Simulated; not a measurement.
# C6K4B2Li2, a composed functional: a self-consistent calculation at fixed positions

Program: an electronic-structure code (development build), plane waves with its own PAW datasets. The cell is a known structure type with other elements put in, then strained and with its atoms displaced. It was generated, and needn't be a real material.

## Input

Lengths are in Å, energies in eV and positions fractional. Keys for the starting density, mixing and convergence are left out.

```yaml
crystal:
  lattice:
    - [4.405399, 3.055818, -0.011477]
    - [4.464097, -3.140385, -0.001978]
    - [1.631314, -0.004236, -7.285562]
  atoms:
    - { symbol: C, position: [0.885787, 0.579385, 0.914549] }
    - { symbol: C, position: [0.431018, 0.068081, 0.093129] }
    - { symbol: K, position: [0.995366, 0.011013, 0.006056] }
    - { symbol: B, position: [0.491388, 0.224667, 0.214877] }
    - { symbol: B, position: [0.773258, 0.513719, 0.793645] }
    - { symbol: Li, position: [0.563592, 0.738038, 0.031446] }
    - { symbol: Li, position: [0.275433, 0.453388, 0.986179] }
    - { symbol: K, position: [0.501509, 0.158826, 0.686251] }
    - { symbol: K, position: [0.861544, 0.495486, 0.320851] }
    - { symbol: C, position: [0.483065, 0.646572, 0.791683] }
    - { symbol: C, position: [0.347591, 0.505467, 0.219162] }
    - { symbol: C, position: [0.656517, 0.078631, 0.331049] }
    - { symbol: C, position: [0.929859, 0.322727, 0.667184] }
    - { symbol: K, position: [0.164624, 0.842331, 0.496764] }
kpoints:
  mp_grid: { grid: [4, 4, 3], shift: [0.0, 0.0, 0.0] }
magnetization:
  spin_polarized: false
scf:
  occupations: { method: fermi_dirac }
  lower_state_search: "off"
hamiltonian:
  pseudopotentials: { kind: paw }
  xc: { exchange: r2scan, correlation: pbe }
basis:
  ecutwfc: 500
```

## Result

- Free energy: -8384.5792 eV per cell, -598.8985 eV per atom (its zero depends on the PAW datasets)
- Energy extrapolated to zero smearing: -8384.4247 eV per cell
- Valence electrons: 72
- k-points at the start of the run: 26
- Spin: not polarised

Electrons near each atom are the smooth valence density's integral over a sphere (radii in Å: C 1.06, K 1.40, B 1.15, Li 1.40). The spheres may overlap, only waves up to 11 Å⁻¹ are summed, and the values aren't ionic charges.

| Atom | Electrons |
|---|---|
| C 1 | 3.92 |
| C 2 | 3.72 |
| K 3 | 7.98 |
| B 4 | 4.65 |
| B 5 | 4.62 |
| Li 6 | 4.16 |
| Li 7 | 3.74 |
| K 8 | 7.94 |
| K 9 | 7.96 |
| C 10 | 3.69 |
| C 11 | 3.72 |
| C 12 | 3.86 |
| C 13 | 3.64 |
| K 14 | 7.89 |

Long-wave Fourier components of the smooth valence density, as its integral over the cell times exp(-iG·r), in electrons:

| h k l | d, Å | Re | Im |
|---|---|---|---|
| 0 0 1 | 7.283 | 4.47 | -0.90 |
| 0 1 0 | 5.083 | -0.44 | -2.47 |
| 1 0 0 | 4.992 | -0.95 | 2.10 |
| 0 1 1 | 4.441 | 0.43 | 1.60 |
| 1 0 1 | 4.391 | -1.23 | -1.00 |
| 1 1 0 | 4.325 | 1.10 | -0.51 |
| 1 1 1 | 4.140 | 1.82 | 0.19 |
| 0 1 -1 | 3.941 | -0.96 | -0.47 |
| 1 0 -1 | 3.889 | -0.79 | 2.69 |
| 0 0 2 | 3.642 | -0.50 | 0.05 |
| 1 1 -1 | 3.405 | -5.11 | -1.19 |
| 0 1 2 | 3.156 | 4.42 | 1.16 |
| 1 1 2 | 3.148 | 13.6 | -1.73 |
| 1 0 2 | 3.142 | 4.75 | -0.89 |

This state isn't known to be the ground state.
